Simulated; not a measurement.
# O6Pb2TeCo, r2SCAN: a self-consistent calculation at fixed positions

Program: an electronic-structure code (development build), plane waves with its own PAW datasets. The cell is a slab in vacuum. It was generated, and needn't be a real material.

## Input

Lengths are in Å, energies in eV and positions fractional. Keys for the starting density, mixing and convergence are left out.

```yaml
crystal:
  lattice:
    - [5.661133, 0.0, 0.0]
    - [0.001593, -8.022605, 0.0]
    - [0.0, 0.0, 18.5710554]
  atoms:
    - { symbol: O, position: [0.386954, 0.130493, 0.5422985] }
    - { symbol: O, position: [0.115882, 0.381213, 0.46234825] }
    - { symbol: O, position: [0.36139, 0.616057, 0.53532029] }
    - { symbol: O, position: [0.124615, 0.862914, 0.45770151] }
    - { symbol: O, position: [0.887454, 0.624394, 0.53176881] }
    - { symbol: O, position: [0.844138, 0.117963, 0.54162273] }
    - { symbol: Pb, position: [0.617134, 0.36997, 0.46855829] }
    - { symbol: Pb, position: [0.607097, 0.864392, 0.4681442] }
    - { symbol: Te, position: [0.117543, 0.616653, 0.46919494] }
    - { symbol: Co, position: [0.117101, 0.142872, 0.46245818] }
kpoints:
  mp_grid: { grid: [3, 3, 1], shift: [0.0, 0.5, 0.0] }
magnetization:
  spin_polarized: true
scf:
  occupations: { method: fermi_dirac }
hamiltonian:
  pseudopotentials: { kind: paw }
  xc: r2scan
efield:
  axis: 3
  dipole_correction: true
basis:
  ecutwfc: 500
```

## Result

- Free energy: -39366.4606 eV per cell, -3936.6461 eV per atom (its zero depends on the PAW datasets)
- Energy extrapolated to zero smearing: -39366.4136 eV per cell
- Valence electrons: 97
- k-points at the start of the run: 5
- Spin: collinear
- Total spin moment of the cell: about 3.4 μB

Electrons near each atom are the smooth valence density's integral over a sphere (radii in Å: O 0.95, Pb 1.40, Te 1.40, Co 1.39). The spheres may overlap, only waves up to 11 Å⁻¹ are summed, and the values aren't ionic charges. The spin moments are the program's own, from other spheres that don't overlap.

| Atom | Electrons | Spin moment, μB |
|---|---|---|
| O 1 | 5.33 | 0.70 |
| O 2 | 5.75 | -0.05 |
| O 3 | 5.66 | -0.04 |
| O 4 | 5.61 | -0.19 |
| O 5 | 5.77 | -0.04 |
| O 6 | 5.32 | 0.77 |
| Pb 7 | 11.70 | -0.03 |
| Pb 8 | 11.68 | -0.03 |
| Te 9 | 15.36 | -0.02 |
| Co 10 | 16.19 | 2.32 |

Long-wave Fourier components of the smooth valence density, as its integral over the cell times exp(-iG·r), in electrons:

| h k l | d, Å | Re | Im |
|---|---|---|---|
| 0 0 1 | 18.571 | -93.3 | -9.41 |
| 0 0 2 | 9.286 | 82.9 | 17.5 |
| 0 1 0 | 8.023 | -1.75 | -2.25 |
| 0 1 1 | 7.365 | 1.60 | 2.27 |
| 0 1 -1 | 7.365 | 2.06 | 1.93 |
| 0 0 3 | 6.190 | -67.6 | -23.5 |
| 0 1 2 | 6.071 | -1.50 | -1.89 |
| 0 1 -2 | 6.071 | -2.64 | -1.43 |
| 1 0 0 | 5.661 | 11.8 | -12.1 |
| 1 0 1 | 5.415 | -14.6 | 8.12 |
| 1 0 -1 | 5.415 | -8.18 | 15.1 |
| 0 1 3 | 4.901 | 1.38 | 1.05 |
| 0 1 -3 | 4.901 | 3.55 | 0.84 |
| 1 0 2 | 4.834 | 16.3 | -3.64 |

This state isn't known to be the ground state.
